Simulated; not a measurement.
# Te4Cr2, BLYP: a self-consistent calculation at fixed positions

Program: an electronic-structure code (development build), plane waves with its own PAW datasets. The cell is disordered. It was generated, and needn't be a real material.

## Input

Lengths are in Å, energies in eV and positions fractional. Keys for the starting density, mixing and convergence are left out.

```yaml
crystal:
  lattice:
    - [5.238073, -0.138465, -0.075287]
    - [-0.403485, 5.996753, 0.457261]
    - [1.323405, 0.29333, 5.645768]
  atoms:
    - { symbol: Te, position: [0.240305, 0.393722, 0.314151] }
    - { symbol: Te, position: [0.458954, 0.552351, 0.772035] }
    - { symbol: Te, position: [0.034695, 0.140979, 0.932523] }
    - { symbol: Te, position: [0.026381, 0.782933, 0.584364] }
    - { symbol: Cr, position: [0.466915, 0.904314, 0.12663] }
    - { symbol: Cr, position: [0.665892, 0.15452, 0.515213] }
kpoints:
  mp_grid: { grid: [4, 3, 3], shift: [0.0, 0.0, 0.5] }
magnetization:
  spin_polarized: false
scf:
  occupations: { method: cold, width: 0.0119 }
  lower_state_search: "off"
hamiltonian:
  pseudopotentials: { kind: paw }
  xc: blyp
basis:
  ecutwfc: 420
```

## Result

- Free energy: -34750.9282 eV per cell, -5791.8214 eV per atom (its zero depends on the PAW datasets)
- Energy extrapolated to zero smearing: -34750.9280 eV per cell
- Valence electrons: 92
- k-points at the start of the run: 19
- Spin: not polarised

Electrons near each atom are the smooth valence density's integral over a sphere (radii in Å: Te 1.40, Cr 1.40). The spheres may overlap, only waves up to 11 Å⁻¹ are summed, and the values aren't ionic charges.

| Atom | Electrons |
|---|---|
| Te 1 | 14.03 |
| Te 2 | 14.03 |
| Te 3 | 14.00 |
| Te 4 | 14.02 |
| Cr 5 | 12.74 |
| Cr 6 | 12.73 |

Long-wave Fourier components of the smooth valence density, as its integral over the cell times exp(-iG·r), in electrons:

| h k l | d, Å | Re | Im |
|---|---|---|---|
| 0 1 0 | 5.948 | 5.08 | -4.48 |
| 0 0 1 | 5.624 | -6.37 | 5.65 |
| 1 0 0 | 5.083 | -3.97 | -13.3 |
| 0 1 1 | 4.387 | -0.31 | -5.82 |
| 1 0 1 | 4.281 | -11.9 | -1.68 |
| 1 -1 0 | 4.118 | 4.87 | 16.6 |
| 0 1 -1 | 3.840 | 13.5 | 2.94 |
| 1 1 0 | 3.652 | 9.75 | 9.69 |
| 1 -1 1 | 3.476 | 17.0 | 26.9 |
| 1 1 1 | 3.473 | -3.26 | -8.37 |
| 1 0 -1 | 3.409 | 4.38 | -12.4 |
| 1 -1 -1 | 3.188 | 1.87 | 1.69 |
| 0 2 0 | 2.974 | -0.77 | -1.97 |
| 0 0 2 | 2.812 | 4.10 | -2.79 |

This state isn't known to be the ground state.
